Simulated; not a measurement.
# Tl4Mg4, r2SCAN: a self-consistent calculation at fixed positions

Program: an electronic-structure code (development build), plane waves with its own PAW datasets. The cell is a crystal's, with a point defect. It was generated, and needn't be a real material.

## Input

Lengths are in Å, energies in eV and positions fractional. Keys for the starting density, mixing and convergence are left out.

```yaml
crystal:
  lattice:
    - [7.302208, 0.080162, 0.035605]
    - [0.080162, 7.095408, -0.011643]
    - [0.017802, -0.005821, 3.640373]
  atoms:
    - { symbol: Tl, position: [0.24656, 0.239862, 0.564072] }
    - { symbol: Mg, position: [0.23018, 0.755891, 0.423548] }
    - { symbol: Tl, position: [0.761095, 0.233442, 0.475521] }
    - { symbol: Tl, position: [0.763347, 0.716227, 0.475419] }
    - { symbol: Tl, position: [0.000499, 0.003855, 0.056025] }
    - { symbol: Mg, position: [0.989343, 0.524975, 0.990215] }
    - { symbol: Mg, position: [0.470515, 0.991413, 0.029803] }
    - { symbol: Mg, position: [0.528165, 0.508688, 0.985503] }
kpoints:
  mp_grid: { grid: [3, 3, 5], shift: [0.5, 0.0, 0.0] }
magnetization:
  spin_polarized: false
scf:
  occupations: { method: methfessel_paxton, width: 0.1276 }
  lower_state_search: "off"
hamiltonian:
  pseudopotentials: { kind: paw }
  xc: r2scan
basis:
  ecutwfc: 500
```

## Result

- Free energy: -53538.7367 eV per cell, -6692.3421 eV per atom (its zero depends on the PAW datasets)
- Energy extrapolated to zero smearing: -53538.7379 eV per cell
- Valence electrons: 92
- k-points at the start of the run: 23
- Spin: not polarised

Electrons near each atom are the smooth valence density's integral over a sphere (radii in Å: Tl 1.40, Mg 1.40). The spheres may overlap, only waves up to 11 Å⁻¹ are summed, and the values aren't ionic charges.

| Atom | Electrons |
|---|---|
| Tl 1 | 11.37 |
| Mg 2 | 8.89 |
| Tl 3 | 11.39 |
| Tl 4 | 11.43 |
| Tl 5 | 11.45 |
| Mg 6 | 8.90 |
| Mg 7 | 8.80 |
| Mg 8 | 8.81 |

Long-wave Fourier components of the smooth valence density, as its integral over the cell times exp(-iG·r), in electrons:

| h k l | d, Å | Re | Im |
|---|---|---|---|
| 1 0 0 | 7.301 | 5.75 | 2.80 |
| 0 1 0 | 7.094 | 2.21 | -0.27 |
| 1 1 0 | 5.145 | 0.12 | -4.60 |
| 1 -1 0 | 5.032 | 3.30 | -6.85 |
| 2 0 0 | 3.650 | -2.07 | 1.40 |
| 0 0 1 | 3.640 | -0.36 | -5.97 |
| 0 2 0 | 3.547 | -0.64 | -8.23 |
| 2 1 0 | 3.276 | 1.61 | 6.30 |
| 1 0 1 | 3.271 | -0.43 | -3.12 |
| 1 0 -1 | 3.245 | -3.39 | 0.93 |
| 0 1 -1 | 3.243 | -6.36 | 7.23 |
| 0 1 1 | 3.234 | 6.09 | -2.51 |
| 1 2 0 | 3.219 | 2.70 | -2.00 |
| 2 -1 0 | 3.217 | -0.78 | 1.62 |

This state isn't known to be the ground state.
